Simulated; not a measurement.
# Eu4Ga4Sn4, a composed functional: a self-consistent calculation at fixed positions

Program: an electronic-structure code (development build), plane waves with its own PAW datasets. The cell is strained, with displaced atoms. It was generated, and needn't be a real material.

## Input

Lengths are in Å, energies in eV and positions fractional. Keys for the starting density, mixing and convergence are left out.

```yaml
crystal:
  lattice:
    - [4.611842, -0.057798, -0.047828]
    - [-2.355976, 4.092168, 0.170421]
    - [-0.190991, 0.675557, 18.663054]
  atoms:
    - { symbol: Eu, position: [0.975671, 0.011674, 0.997936] }
    - { symbol: Eu, position: [0.016943, 0.007535, 0.495411] }
    - { symbol: Eu, position: [0.999211, 0.975783, 0.260057] }
    - { symbol: Eu, position: [0.996866, 0.984761, 0.745102] }
    - { symbol: Ga, position: [0.652663, 0.341218, 0.153865] }
    - { symbol: Ga, position: [0.329417, 0.666708, 0.666814] }
    - { symbol: Ga, position: [0.651545, 0.31232, 0.334591] }
    - { symbol: Ga, position: [0.320264, 0.658584, 0.837958] }
    - { symbol: Sn, position: [0.356575, 0.683867, 0.117615] }
    - { symbol: Sn, position: [0.677086, 0.336445, 0.621785] }
    - { symbol: Sn, position: [0.309591, 0.664202, 0.385622] }
    - { symbol: Sn, position: [0.638274, 0.318817, 0.882633] }
kpoints:
  mp_grid: { grid: [5, 5, 1], shift: [0.5, 0.5, 0.0] }
magnetization:
  spin_polarized: false
scf:
  occupations: { method: gaussian, width: 0.0535 }
  lower_state_search: standard
hamiltonian:
  pseudopotentials: { kind: paw }
  xc: { exchange: r2scan, correlation: pbesol }
basis:
  ecutwfc: 500
```

## Result

- Free energy: -74514.9098 eV per cell, -6209.5758 eV per atom (its zero depends on the PAW datasets)
- Energy extrapolated to zero smearing: -74514.8832 eV per cell
- Valence electrons: 176
- k-points at the start of the run: 13
- Spin: not polarised

Electrons near each atom are the smooth valence density's integral over a sphere (radii in Å: Eu 1.40, Ga 1.40, Sn 1.40). The spheres may overlap, only waves up to 11 Å⁻¹ are summed, and the values aren't ionic charges.

| Atom | Electrons |
|---|---|
| Eu 1 | 14.62 |
| Eu 2 | 14.62 |
| Eu 3 | 14.71 |
| Eu 4 | 14.74 |
| Ga 5 | 11.93 |
| Ga 6 | 12.00 |
| Ga 7 | 12.00 |
| Ga 8 | 11.95 |
| Sn 9 | 12.29 |
| Sn 10 | 12.27 |
| Sn 11 | 12.32 |
| Sn 12 | 12.28 |

Long-wave Fourier components of the smooth valence density, as its integral over the cell times exp(-iG·r), in electrons:

| h k l | d, Å | Re | Im |
|---|---|---|---|
| 0 0 1 | 18.624 | -0.37 | 0.63 |
| 0 0 2 | 9.312 | -17.4 | 1.83 |
| 0 0 3 | 6.208 | 4.70 | -3.99 |
| 0 0 4 | 4.656 | -17.7 | 1.24 |
| 0 1 0 | 4.054 | 7.88 | 1.00 |
| 1 -1 0 | 4.049 | 5.83 | -2.22 |
| 0 1 1 | 4.022 | -7.16 | -2.34 |
| 1 -1 -1 | 4.001 | 9.30 | 3.51 |
| 1 0 0 | 3.967 | 4.49 | -1.27 |
| 1 -1 1 | 3.914 | -7.60 | 1.74 |
| 0 1 -1 | 3.904 | 5.09 | 0.89 |
| 1 0 1 | 3.895 | 2.34 | 4.61 |
| 1 0 -1 | 3.866 | -11.9 | 2.53 |
| 0 1 2 | 3.819 | 8.58 | -1.29 |

This state isn't known to be the ground state.
